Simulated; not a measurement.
# As2Zr2Be2, r2SCAN: a self-consistent calculation at fixed positions

Program: an electronic-structure code (development build), plane waves with its own PAW datasets. The cell is a known structure type with other elements put in, at an estimated volume, with no exact symmetry. It was generated, and needn't be a real material.

## Input

Lengths are in Å, energies in eV and positions fractional. Keys for the starting density, mixing and convergence are left out.

```yaml
crystal:
  lattice:
    - [3.9096551, -0.01176618, -0.01694254]
    - [-0.01176618, 3.92241431, -0.02487175]
    - [-0.02810509, -0.04125771, 6.5230774]
  atoms:
    - { symbol: As, position: [0.995453, 0.499056, 0.775372] }
    - { symbol: As, position: [0.480981, 0.002754, 0.213106] }
    - { symbol: Zr, position: [0.978506, 0.506581, 0.358102] }
    - { symbol: Zr, position: [0.50024, 0.002872, 0.64061] }
    - { symbol: Be, position: [0.996956, 0.994474, 0.008525] }
    - { symbol: Be, position: [0.491262, 0.495433, 0.00281] }
kpoints:
  mp_grid: { grid: [5, 5, 3], shift: [0.0, 0.0, 0.5] }
magnetization:
  spin_polarized: false
scf:
  occupations: { method: fermi_dirac }
  lower_state_search: "off"
hamiltonian:
  pseudopotentials: { kind: paw }
  xc: r2scan
basis:
  ecutwfc: 500
```

## Result

- Free energy: -18308.1629 eV per cell, -3051.3605 eV per atom (its zero depends on the PAW datasets)
- Energy extrapolated to zero smearing: -18308.0870 eV per cell
- Valence electrons: 58
- k-points at the start of the run: 38
- Spin: not polarised

Electrons near each atom are the smooth valence density's integral over a sphere (radii in Å: As 1.40, Zr 1.40, Be 1.31). The spheres may overlap, only waves up to 11 Å⁻¹ are summed, and the values aren't ionic charges.

| Atom | Electrons |
|---|---|
| As 1 | 14.34 |
| As 2 | 14.37 |
| Zr 3 | 10.01 |
| Zr 4 | 9.98 |
| Be 5 | 1.86 |
| Be 6 | 1.85 |

Long-wave Fourier components of the smooth valence density, as its integral over the cell times exp(-iG·r), in electrons:

| h k l | d, Å | Re | Im |
|---|---|---|---|
| 0 0 1 | 6.522 | -4.47 | 0.02 |
| 0 1 0 | 3.922 | -0.03 | -0.08 |
| 1 0 0 | 3.909 | 0.05 | -0.02 |
| 0 1 -1 | 3.380 | 0.52 | 10.7 |
| 1 0 -1 | 3.366 | 0.20 | -11.6 |
| 0 1 1 | 3.342 | 0.91 | -11.0 |
| 1 0 1 | 3.341 | -1.52 | 9.90 |
| 0 0 2 | 3.261 | -20.7 | -1.57 |
| 1 -1 0 | 2.777 | -28.8 | -2.57 |
| 1 1 0 | 2.760 | -28.8 | -1.63 |
| 1 -1 1 | 2.558 | 1.46 | -0.01 |
| 1 1 -1 | 2.556 | 4.10 | 0.17 |
| 1 -1 -1 | 2.553 | 4.63 | 0.50 |
| 1 1 1 | 2.529 | 1.96 | -0.17 |

This state isn't known to be the ground state.
